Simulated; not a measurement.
# Zr2Se2Si2, PBE with spin-orbit coupling: a self-consistent calculation at fixed positions

Program: an electronic-structure code (development build), plane waves with its own PAW datasets. The cell is a known structure type with other elements put in, at an estimated volume. It was generated, and needn't be a real material.

## Input

Lengths are in Å, energies in eV and positions fractional. Keys for the starting density, mixing and convergence are left out.

```yaml
crystal:
  lattice:
    - [3.584828, 0.0, 0.0]
    - [0.0, 3.584828, 0.0]
    - [0.0, 0.0, 9.218517]
  atoms:
    - { symbol: Zr, position: [0.25, 0.25, 0.7238] }
    - { symbol: Zr, position: [0.75, 0.75, 0.2762] }
    - { symbol: Se, position: [0.25, 0.25, 0.1399] }
    - { symbol: Se, position: [0.75, 0.75, 0.8601] }
    - { symbol: Si, position: [0.75, 0.25, 0.5] }
    - { symbol: Si, position: [0.25, 0.75, 0.5] }
kpoints:
  mp_grid: { grid: [5, 5, 2], shift: [0.5, 0.5, 0.5] }
magnetization:
  noncollinear: true
  spin_orbit: true
scf:
  occupations: { method: fermi_dirac }
hamiltonian:
  pseudopotentials: { kind: paw_fr }
  xc: pbe
basis:
  ecutwfc: 420
```

## Result

- Free energy: -20585.7896 eV per cell, -3430.9649 eV per atom (its zero depends on the PAW datasets)
- Energy extrapolated to zero smearing: -20585.7712 eV per cell
- Valence electrons: 64
- k-points at the start of the run: 6
- Spin: spinor wavefunctions, with every site's spin moment under 0.01 μB

Electrons near each atom are the smooth valence density's integral over a sphere (radii in Å: Zr 1.40, Se 1.40, Si 1.40). The spheres may overlap, only waves up to 11 Å⁻¹ are summed, and the values aren't ionic charges.

| Atom | Electrons |
|---|---|
| Zr 1 | 10.04 |
| Zr 2 | 10.04 |
| Se 3 | 15.05 |
| Se 4 | 15.05 |
| Si 5 | 3.68 |
| Si 6 | 3.68 |

Long-wave Fourier components of the smooth valence density, as its integral over the cell times exp(-iG·r), in electrons:

| h k l | d, Å | Re | Im |
|---|---|---|---|
| 0 0 1 | 9.219 | 8.83 | 0.00 |
| 0 0 2 | 4.609 | -16.5 | 0.00 |
| 0 1 1 | 3.341 | -4.91 | 0.00 |
| 0 1 -1 | 3.341 | 4.91 | 0.00 |
| 1 0 1 | 3.341 | -4.91 | 0.00 |
| 1 0 -1 | 3.341 | 4.91 | 0.00 |
| 0 0 3 | 3.073 | -15.6 | 0.00 |
| 0 1 2 | 2.830 | -24.3 | 0.00 |
| 0 1 -2 | 2.830 | 24.3 | 0.00 |
| 1 0 2 | 2.830 | -24.3 | 0.00 |
| 1 0 -2 | 2.830 | 24.3 | 0.00 |
| 1 1 0 | 2.535 | -27.4 | 0.00 |
| 1 -1 0 | 2.535 | 27.4 | 0.00 |
| 1 1 1 | 2.444 | -11.4 | 0.00 |

This state isn't known to be the ground state.
